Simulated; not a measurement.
# Sr2Mn2F8, PBE +U: a self-consistent calculation at fixed positions

Program: an electronic-structure code (development build), plane waves with its own PAW datasets. The cell is a known structure type with other elements put in, then strained and with its atoms displaced. It was generated, and needn't be a real material.

## Input

Lengths are in Å, energies in eV and positions fractional. Keys for the starting density, mixing and convergence are left out.

```yaml
crystal:
  lattice:
    - [4.004776, 0.005959, 0.00848]
    - [1.991721, -7.208498, 0.008379]
    - [-0.012051, 0.003286, -5.637713]
  atoms:
    - { symbol: Sr, position: [0.295584, 0.307364, 0.028372] }
    - { symbol: Sr, position: [0.70017, 0.688316, 0.505559] }
    - { symbol: Mn, position: [0.063627, 0.827359, 0.942838] }
    - { symbol: Mn, position: [0.902163, 0.192555, 0.468075] }
    - { symbol: F, position: [0.196971, 0.597885, 0.770598] }
    - { symbol: F, position: [0.828087, 0.411288, 0.253189] }
    - { symbol: F, position: [0.178302, 0.653218, 0.266842] }
    - { symbol: F, position: [0.845942, 0.325156, 0.765534] }
    - { symbol: F, position: [0.937597, 0.084991, 0.122375] }
    - { symbol: F, position: [0.989429, 0.931618, 0.629139] }
    - { symbol: F, position: [0.539605, 0.868748, 0.943942] }
    - { symbol: F, position: [0.420365, 0.142619, 0.423792] }
kpoints:
  mp_grid: { grid: [5, 3, 3], shift: [0.0, 0.0, 0.0] }
magnetization:
  spin_polarized: true
scf:
  occupations: { method: tetrahedron }
hamiltonian:
  pseudopotentials: { kind: paw }
  xc: pbe
  hubbard:
    projectors: all-electron-ortho-atomic
    sites: [{ species: Mn, l: d, u_eff: 5.33 }]
basis:
  ecutwfc: 420
```

## Result

- Free energy: -21364.9065 eV per cell, -1780.4089 eV per atom (its zero depends on the PAW datasets)
- Valence electrons: 106
- k-points at the start of the run: 23
- Spin: collinear
- Total spin moment of the cell: about 0.0 μB

Electrons near each atom are the smooth valence density's integral over a sphere (radii in Å: Sr 1.40, Mn 1.40, F 0.96). The spheres may overlap, only waves up to 11 Å⁻¹ are summed, and the values aren't ionic charges. The spin moments are the program's own, from other spheres that don't overlap.

| Atom | Electrons | Spin moment, μB |
|---|---|---|
| Sr 1 | 8.12 | 0.00 |
| Sr 2 | 8.06 | 0.00 |
| Mn 3 | 14.67 | -4.00 |
| Mn 4 | 14.59 | 4.01 |
| F 5 | 6.78 | -0.04 |
| F 6 | 6.79 | 0.03 |
| F 7 | 6.74 | -0.02 |
| F 8 | 6.77 | 0.04 |
| F 9 | 6.76 | 0.00 |
| F 10 | 6.79 | -0.02 |
| F 11 | 6.76 | -0.06 |
| F 12 | 6.76 | 0.06 |

Long-wave Fourier components of the smooth valence density, as its integral over the cell times exp(-iG·r), in electrons:

| h k l | d, Å | Re | Im |
|---|---|---|---|
| 0 1 0 | 7.211 | 7.77 | -1.89 |
| 0 0 1 | 5.638 | 0.58 | 0.26 |
| 0 1 -1 | 4.444 | 13.0 | 10.7 |
| 0 1 1 | 4.439 | -10.3 | 15.7 |
| 1 0 0 | 3.862 | 28.3 | 2.56 |
| 1 1 0 | 3.856 | 18.1 | 1.42 |
| 0 2 0 | 3.606 | -19.1 | 0.00 |
| 1 0 -1 | 3.192 | -1.57 | -16.8 |
| 1 1 -1 | 3.189 | 4.48 | 7.53 |
| 1 0 1 | 3.180 | 1.87 | -11.4 |
| 1 1 1 | 3.176 | -4.61 | 14.1 |
| 1 -1 0 | 3.082 | -7.74 | 3.70 |
| 1 2 0 | 3.072 | -9.82 | 1.66 |
| 0 2 -1 | 3.039 | 16.4 | 25.8 |

This state isn't known to be the ground state.
